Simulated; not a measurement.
# OsHf, PBE0: a self-consistent calculation at fixed positions

Program: an electronic-structure code (development build), plane waves with its own PAW datasets. The cell is a known structure type with other elements put in, at an estimated volume. It was generated, and needn't be a real material.

## Input

Lengths are in Å, energies in eV and positions fractional. Keys for the starting density, mixing and convergence are left out.

```yaml
crystal:
  lattice:
    - [0.0, 2.428957, 2.428957]
    - [2.428957, 0.0, 2.428957]
    - [2.428957, 2.428957, 0.0]
  atoms:
    - { symbol: Os, position: [0.5, 0.5, 0.5] }
    - { symbol: Hf, position: [0.0, 0.0, 0.0] }
kpoints:
  mp_grid: { grid: [4, 4, 4], shift: [0, 0, 0] }
magnetization:
  spin_polarized: false
scf:
  occupations: { method: fermi_dirac }
hamiltonian:
  pseudopotentials: { kind: paw }
  xc: pbe0
basis:
  ecutwfc: 420
```

## Result

The hybrid ran on the mesh above. Its free energy and density were then corrected to a 6×6×6 mesh, by adding the change that a PBE run showed between the two meshes.

- Free energy: -27099.3634 eV per cell, -13549.6817 eV per atom (its zero depends on the PAW datasets)
- Valence electrons: 42
- k-points at the start of the run: 8
- Spin: not polarised

Electrons near each atom are the smooth valence density's integral over a sphere (radii in Å: Os 1.40, Hf 1.40). The spheres may overlap, only waves up to 11 Å⁻¹ are summed, and the values aren't ionic charges.

| Atom | Electrons |
|---|---|
| Os 1 | 15.91 |
| Hf 2 | 25.18 |

Long-wave Fourier components of the smooth valence density, as its integral over the cell times exp(-iG·r), in electrons:

| h k l | d, Å | Re | Im |
|---|---|---|---|
| 0 0 1 | 2.805 | 8.09 | 0.00 |
| 0 1 0 | 2.805 | 8.09 | 0.00 |
| 1 0 0 | 2.805 | 8.09 | 0.00 |
| 1 1 1 | 2.805 | 8.09 | 0.00 |
| 0 1 1 | 2.429 | 21.9 | 0.00 |
| 1 0 1 | 2.429 | 21.9 | 0.00 |
| 1 1 0 | 2.429 | 21.9 | 0.00 |
| 1 2 1 | 1.718 | 13.6 | 0.00 |
| 2 1 1 | 1.718 | 13.6 | 0.00 |
| 0 1 -1 | 1.718 | 13.6 | 0.00 |
| 1 0 -1 | 1.718 | 13.6 | 0.00 |
| 1 1 2 | 1.718 | 13.6 | 0.00 |
| 1 -1 0 | 1.718 | 13.6 | 0.00 |
| 0 1 2 | 1.465 | 5.11 | 0.00 |

This state isn't known to be the ground state.
